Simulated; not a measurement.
# Dy4In2Ge4, PBE: a self-consistent calculation at fixed positions

Program: an electronic-structure code (development build), plane waves with its own PAW datasets. The cell matches entry 4000652 of the Crystallography Open Database, at 0.976 times its volume per atom.

## Input

Lengths are in Å, energies in eV and positions fractional. Keys for the starting density, mixing and convergence are left out.

```yaml
crystal:
  lattice:
    - [7.23836472, 0.0, 0.0]
    - [0.0, 7.23836472, 0.0]
    - [0.0, 0.0, 4.13640683]
  atoms:
    - { symbol: Dy, position: [0.17813, 0.67813, 0.5], spin: 5.0 }
    - { symbol: Dy, position: [0.32187, 0.17813, 0.5], spin: -5.0 }
    - { symbol: Dy, position: [0.82187, 0.32187, 0.5], spin: 5.0 }
    - { symbol: Dy, position: [0.67813, 0.82187, 0.5], spin: -5.0 }
    - { symbol: In, position: [0.0, 0.0, 0.0] }
    - { symbol: In, position: [0.5, 0.5, 0.0] }
    - { symbol: Ge, position: [0.37847, 0.87847, 0.0] }
    - { symbol: Ge, position: [0.12153, 0.37847, 0.0] }
    - { symbol: Ge, position: [0.62153, 0.12153, 0.0] }
    - { symbol: Ge, position: [0.87847, 0.62153, 0.0] }
kpoints:
  mp_grid: { grid: [3, 3, 4], shift: [0.0, 0.0, 0.5] }
magnetization:
  spin_polarized: true
scf:
  occupations: { method: cold, width: 0.0188 }
hamiltonian:
  pseudopotentials: { kind: paw }
  xc: pbe
basis:
  ecutwfc: 420
```

## Result

- Free energy: -70803.6285 eV per cell, -7080.3629 eV per atom (its zero depends on the PAW datasets)
- Energy extrapolated to zero smearing: -70803.6289 eV per cell
- Valence electrons: 162
- k-points at the start of the run: 18 (the crystal's symmetry wasn't imposed)
- Spin: collinear
- Total spin moment of the cell: about 0.0 μB

Electrons near each atom are the smooth valence density's integral over a sphere (radii in Å: Dy 1.40, In 1.40, Ge 1.40). The spheres may overlap, only waves up to 11 Å⁻¹ are summed, and the values aren't ionic charges. The spin moments are the program's own, from other spheres that don't overlap.

| Atom | Electrons | Spin moment, μB |
|---|---|---|
| Dy 1 | 17.90 | 4.64 |
| Dy 2 | 17.90 | -4.64 |
| Dy 3 | 17.90 | 4.64 |
| Dy 4 | 17.90 | -4.64 |
| In 5 | 11.46 | 0.00 |
| In 6 | 11.46 | 0.00 |
| Ge 7 | 13.17 | 0.01 |
| Ge 8 | 13.17 | -0.01 |
| Ge 9 | 13.17 | 0.01 |
| Ge 10 | 13.17 | -0.01 |

Long-wave Fourier components of the smooth valence density, as its integral over the cell times exp(-iG·r), in electrons:

| h k l | d, Å | Re | Im |
|---|---|---|---|
| 1 1 0 | 5.118 | -16.9 | 0.00 |
| 1 -1 0 | 5.118 | -16.9 | 0.00 |
| 0 0 1 | 4.136 | 3.26 | 0.00 |
| 0 2 0 | 3.619 | -15.8 | 0.00 |
| 2 0 0 | 3.619 | -15.8 | 0.00 |
| 1 2 0 | 3.237 | -9.33 | 0.00 |
| 1 -2 0 | 3.237 | 9.33 | 0.00 |
| 2 1 0 | 3.237 | 9.33 | 0.00 |
| 2 -1 0 | 3.237 | -9.33 | 0.00 |
| 1 1 1 | 3.217 | 5.06 | 0.00 |
| 1 1 -1 | 3.217 | 5.06 | 0.00 |
| 1 -1 1 | 3.217 | 5.06 | 0.00 |
| 1 -1 -1 | 3.217 | 5.06 | 0.00 |
| 0 2 1 | 2.724 | 44.2 | 0.00 |

This state isn't known to be the ground state. An open f shell has many self-consistent states, and a run often ends in a higher one.
